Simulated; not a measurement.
# Li2Zn2P2Hg3S3, a composed functional: a self-consistent calculation at fixed positions

Program: an electronic-structure code (development build), plane waves with its own PAW datasets. The cell is a stack of two films. It was generated, and needn't be a real material.

## Input

Lengths are in Å, energies in eV and positions fractional. Keys for the starting density, mixing and convergence are left out.

```yaml
crystal:
  lattice:
    - [3.912621, 0.010415, 0.012889]
    - [1.947291, -3.443753, -0.000761]
    - [0.054946, 0.035469, 16.977012]
  atoms:
    - { symbol: Li, position: [0.069988, 0.962404, 0.041559] }
    - { symbol: Li, position: [0.321207, 0.358486, 0.234366] }
    - { symbol: Zn, position: [0.703234, 0.684172, 0.138251] }
    - { symbol: Zn, position: [0.990934, 0.035131, 0.320519] }
    - { symbol: P, position: [0.338828, 0.377677, 0.092202] }
    - { symbol: P, position: [0.693847, 0.693485, 0.287072] }
    - { symbol: Hg, position: [0.528638, 0.827793, 0.462434] }
    - { symbol: Hg, position: [0.893515, 0.150232, 0.661979] }
    - { symbol: Hg, position: [0.202879, 0.491871, 0.864785] }
    - { symbol: S, position: [0.85025, 0.190778, 0.518816] }
    - { symbol: S, position: [0.187712, 0.490718, 0.724136] }
    - { symbol: S, position: [0.504964, 0.867587, 0.911747] }
kpoints:
  mp_grid: { grid: [5, 5, 1], shift: [0.5, 0.5, 0.0] }
magnetization:
  spin_polarized: false
scf:
  occupations: { method: fermi_dirac }
  lower_state_search: "off"
hamiltonian:
  pseudopotentials: { kind: paw }
  xc: { exchange: r2scan, correlation: pbesol }
basis:
  ecutwfc: 500
```

## Result

- Free energy: -52850.7377 eV per cell, -4404.2281 eV per atom (its zero depends on the PAW datasets)
- Energy extrapolated to zero smearing: -52850.7172 eV per cell
- Valence electrons: 118
- k-points at the start of the run: 13
- Spin: not polarised

Electrons near each atom are the smooth valence density's integral over a sphere (radii in Å: Li 1.40, Zn 1.40, P 1.39, Hg 1.40, S 1.32). The spheres may overlap, only waves up to 11 Å⁻¹ are summed, and the values aren't ionic charges.

| Atom | Electrons |
|---|---|
| Li 1 | 2.94 |
| Li 2 | 3.18 |
| Zn 3 | 11.46 |
| Zn 4 | 11.43 |
| P 5 | 4.73 |
| P 6 | 4.79 |
| Hg 7 | 18.67 |
| Hg 8 | 18.69 |
| Hg 9 | 18.84 |
| S 10 | 5.51 |
| S 11 | 5.51 |
| S 12 | 5.54 |

Long-wave Fourier components of the smooth valence density, as its integral over the cell times exp(-iG·r), in electrons:

| h k l | d, Å | Re | Im |
|---|---|---|---|
| 0 0 1 | 16.977 | -9.53 | 5.72 |
| 0 0 2 | 8.488 | -3.10 | 5.75 |
| 0 0 3 | 5.659 | -8.93 | -1.04 |
| 0 0 4 | 4.244 | -19.3 | 12.8 |
| 0 1 0 | 3.449 | 4.14 | 5.36 |
| 1 0 0 | 3.411 | 6.27 | 4.13 |
| 1 1 0 | 3.396 | 0.22 | -6.91 |
| 0 0 5 | 3.395 | -37.7 | -23.9 |
| 0 1 -1 | 3.383 | -40.2 | 12.6 |
| 0 1 1 | 3.377 | -7.48 | -6.21 |
| 1 0 1 | 3.349 | 12.2 | -4.52 |
| 1 0 -1 | 3.339 | -11.0 | -25.7 |
| 1 1 1 | 3.332 | -27.3 | 24.9 |
| 1 1 -1 | 3.327 | 1.90 | 10.9 |

This state isn't known to be the ground state.
